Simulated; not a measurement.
# Li3Mo, PBEsol: a self-consistent calculation at fixed positions

Program: an electronic-structure code (development build), plane waves with its own PAW datasets. The cell is a slab in vacuum. It was generated, and needn't be a real material.

## Input

Lengths are in Å, energies in eV and positions fractional. Keys for the starting density, mixing and convergence are left out.

```yaml
crystal:
  lattice:
    - [3.585009, 0.0, 0.0]
    - [0.009977, 3.621862, 0.0]
    - [0.0, 0.0, 18.87206899]
  atoms:
    - { symbol: Li, position: [0.015543, 0.532629, 0.54959893] }
    - { symbol: Li, position: [0.499854, 0.462832, 0.45040107] }
    - { symbol: Li, position: [0.495848, 0.959537, 0.5482785] }
    - { symbol: Mo, position: [0.004368, 0.003108, 0.45674913] }
kpoints:
  mp_grid: { grid: [5, 5, 1], shift: [0.5, 0.0, 0.0] }
magnetization:
  spin_polarized: false
scf:
  occupations: { method: fermi_dirac, width: 0.0142 }
  lower_state_search: "off"
hamiltonian:
  pseudopotentials: { kind: paw }
  xc: pbesol
efield:
  axis: 3
  dipole_correction: true
  amplitude: 0.25
basis:
  ecutwfc: 420
```

## Result

- Free energy: -5500.6702 eV per cell, -1375.1675 eV per atom (its zero depends on the PAW datasets)
- Energy extrapolated to zero smearing: -5500.6676 eV per cell
- Valence electrons: 23
- k-points at the start of the run: 13
- Spin: not polarised

Electrons near each atom are the smooth valence density's integral over a sphere (radii in Å: Li 1.40, Mo 1.40). The spheres may overlap, only waves up to 11 Å⁻¹ are summed, and the values aren't ionic charges.

| Atom | Electrons |
|---|---|
| Li 1 | 3.00 |
| Li 2 | 3.24 |
| Li 3 | 3.04 |
| Mo 4 | 12.48 |

Long-wave Fourier components of the smooth valence density, as its integral over the cell times exp(-iG·r), in electrons:

| h k l | d, Å | Re | Im |
|---|---|---|---|
| 0 0 1 | 18.872 | -21.7 | -2.86 |
| 0 0 2 | 9.436 | 18.1 | 5.22 |
| 0 0 3 | 6.291 | -13.1 | -6.74 |
| 0 0 4 | 4.718 | 7.71 | 7.31 |
| 0 0 5 | 3.774 | -2.58 | -7.05 |
| 0 1 0 | 3.622 | 7.23 | 0.24 |
| 1 0 0 | 3.585 | 6.95 | -0.50 |
| 0 1 1 | 3.557 | -7.33 | -2.00 |
| 0 1 -1 | 3.557 | -6.43 | 1.53 |
| 1 0 1 | 3.522 | -6.60 | -1.16 |
| 1 0 -1 | 3.522 | -6.62 | 2.11 |
| 0 1 2 | 3.381 | 6.76 | 3.49 |
| 0 1 -2 | 3.381 | 5.07 | -3.05 |
| 1 0 2 | 3.351 | 5.66 | 2.64 |

This state isn't known to be the ground state.
